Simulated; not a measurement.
# Ru4Si6H2, r2SCAN: a self-consistent calculation at fixed positions

Program: an electronic-structure code (development build), plane waves with its own PAW datasets. The cell is a stack of two films. It was generated, and needn't be a real material.

## Input

Lengths are in Å, energies in eV and positions fractional. Keys for the starting density, mixing and convergence are left out.

```yaml
crystal:
  lattice:
    - [3.578597, 0.117233, -0.033145]
    - [0.143891, 4.332475, -0.081664]
    - [-0.127382, -0.255707, 13.142781]
  atoms:
    - { symbol: Ru, position: [0.393874, 0.956489, 0.118781] }
    - { symbol: Ru, position: [0.383102, 0.975182, 0.261407] }
    - { symbol: Ru, position: [0.421168, 0.988256, 0.409813] }
    - { symbol: Ru, position: [0.411093, 0.954125, 0.563986] }
    - { symbol: Si, position: [0.881012, 0.501357, 0.037304] }
    - { symbol: Si, position: [0.898533, 0.481908, 0.189056] }
    - { symbol: Si, position: [0.880386, 0.474595, 0.339853] }
    - { symbol: Si, position: [0.87034, 0.487208, 0.490185] }
    - { symbol: Si, position: [0.522899, 0.274596, 0.720708] }
    - { symbol: Si, position: [0.009386, 0.121774, 0.839255] }
    - { symbol: H, position: [0.48587, 0.527982, 0.725188] }
    - { symbol: H, position: [0.010199, 0.850174, 0.835251] }
kpoints:
  mp_grid: { grid: [5, 4, 2], shift: [0.0, 0.0, 0.5] }
magnetization:
  spin_polarized: false
scf:
  occupations: { method: fermi_dirac }
  lower_state_search: "off"
hamiltonian:
  pseudopotentials: { kind: paw }
  xc: r2scan
basis:
  ecutwfc: 500
```

## Result

- Free energy: -27407.4938 eV per cell, -2283.9578 eV per atom (its zero depends on the PAW datasets)
- Energy extrapolated to zero smearing: -27407.3912 eV per cell
- Valence electrons: 90
- k-points at the start of the run: 20
- Spin: not polarised

Electrons near each atom are the smooth valence density's integral over a sphere (radii in Å: Ru 1.40, Si 1.40, H 0.66). The spheres may overlap, only waves up to 11 Å⁻¹ are summed, and the values aren't ionic charges.

| Atom | Electrons |
|---|---|
| Ru 1 | 16.10 |
| Ru 2 | 17.17 |
| Ru 3 | 16.53 |
| Ru 4 | 15.50 |
| Si 5 | 3.33 |
| Si 6 | 3.97 |
| Si 7 | 3.98 |
| Si 8 | 3.44 |
| Si 9 | 3.90 |
| Si 10 | 3.62 |
| H 11 | 1.01 |
| H 12 | 0.94 |

Long-wave Fourier components of the smooth valence density, as its integral over the cell times exp(-iG·r), in electrons:

| h k l | d, Å | Re | Im |
|---|---|---|---|
| 0 0 1 | 13.134 | -16.2 | -27.4 |
| 0 0 2 | 6.567 | -0.35 | -7.71 |
| 0 0 3 | 4.378 | -9.81 | -1.95 |
| 0 1 0 | 4.323 | 40.5 | 6.19 |
| 0 1 -1 | 4.153 | -16.9 | 15.6 |
| 0 1 1 | 4.062 | -6.49 | -18.3 |
| 0 1 -2 | 3.675 | -3.34 | 7.71 |
| 1 0 0 | 3.572 | -31.3 | -21.0 |
| 0 1 2 | 3.550 | 5.33 | -2.07 |
| 1 0 -1 | 3.462 | 22.7 | -7.79 |
| 1 0 1 | 3.432 | 2.00 | 17.3 |
| 0 0 4 | 3.284 | -5.81 | -7.76 |
| 1 0 -2 | 3.161 | 3.15 | -6.02 |
| 0 1 -3 | 3.135 | -5.49 | -5.43 |

This state isn't known to be the ground state.
